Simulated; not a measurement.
# In2Tl2S4, a composed functional: a self-consistent calculation at fixed positions

Program: an electronic-structure code (development build), plane waves with its own PAW datasets. The cell is a known structure type with other elements put in, at an estimated volume. It was generated, and needn't be a real material.

## Input

Lengths are in Å, energies in eV and positions fractional. Keys for the starting density, mixing and convergence are left out.

```yaml
crystal:
  lattice:
    - [-3.941451, 3.941451, 3.342057]
    - [3.941451, -3.941451, 3.342057]
    - [3.941451, 3.941451, -3.342057]
  atoms:
    - { symbol: In, position: [0.75, 0.25, 0.5] }
    - { symbol: In, position: [0.25, 0.75, 0.5] }
    - { symbol: Tl, position: [0.25, 0.25, 0.0] }
    - { symbol: Tl, position: [0.75, 0.75, 0.0] }
    - { symbol: S, position: [0.6714, 0.1714, 0.8428] }
    - { symbol: S, position: [0.1714, 0.3286, 0.5] }
    - { symbol: S, position: [0.3286, 0.8286, 0.1572] }
    - { symbol: S, position: [0.8286, 0.6714, 0.5] }
kpoints:
  mp_grid: { grid: [2, 2, 2], shift: [0, 0, 0] }
magnetization:
  spin_polarized: false
scf:
  occupations: { method: fermi_dirac, width: 0.016 }
hamiltonian:
  pseudopotentials: { kind: paw }
  xc:
    exchange: pbe
    correlation: pbe
    exx: [{ coeff: 0.294, omega: 1.148 }, { coeff: 0.103 }]
basis:
  ecutwfc: 420
```

## Result

The hybrid ran on the mesh above. Its free energy and density were then corrected to a 4×4×3 mesh, by adding the change that a PBE run showed between the two meshes.

- Free energy: -37710.9640 eV per cell, -4713.8705 eV per atom (its zero depends on the PAW datasets)
- Valence electrons: 76
- k-points at the start of the run: 4
- Spin: not polarised

Electrons near each atom are the smooth valence density's integral over a sphere (radii in Å: In 1.40, Tl 1.40, S 1.32). The spheres may overlap, only waves up to 11 Å⁻¹ are summed, and the values aren't ionic charges.

| Atom | Electrons |
|---|---|
| In 1 | 11.44 |
| In 2 | 11.44 |
| Tl 3 | 11.15 |
| Tl 4 | 11.15 |
| S 5 | 5.26 |
| S 6 | 5.26 |
| S 7 | 5.26 |
| S 8 | 5.26 |

Long-wave Fourier components of the smooth valence density, as the integral over the cell of the density times exp(-iG·r), in electrons:

| h k l | d, Å | Re | Im |
|---|---|---|---|
| 0 0 1 | 5.574 | -4.70 | 0.00 |
| 1 -1 0 | 5.574 | -4.70 | 0.00 |
| 1 -1 1 | 3.942 | 27.5 | 0.00 |
| 1 -1 -1 | 3.942 | 27.5 | 0.00 |
| 1 1 -1 | 3.342 | -19.0 | 0.00 |
| 0 1 1 | 3.118 | 8.34 | 0.00 |
| 0 1 -2 | 3.118 | -8.34 | 0.00 |
| 1 0 1 | 3.118 | -8.34 | 0.00 |
| 1 0 -2 | 3.118 | 8.34 | 0.00 |
| 1 -2 0 | 3.118 | -8.34 | 0.00 |
| 1 -2 1 | 3.118 | 8.34 | 0.00 |
| 2 -1 0 | 3.118 | 8.34 | 0.00 |
| 2 -1 -1 | 3.118 | -8.34 | 0.00 |
| 0 2 -1 | 2.866 | -0.96 | 0.00 |

This state isn't known to be the ground state.
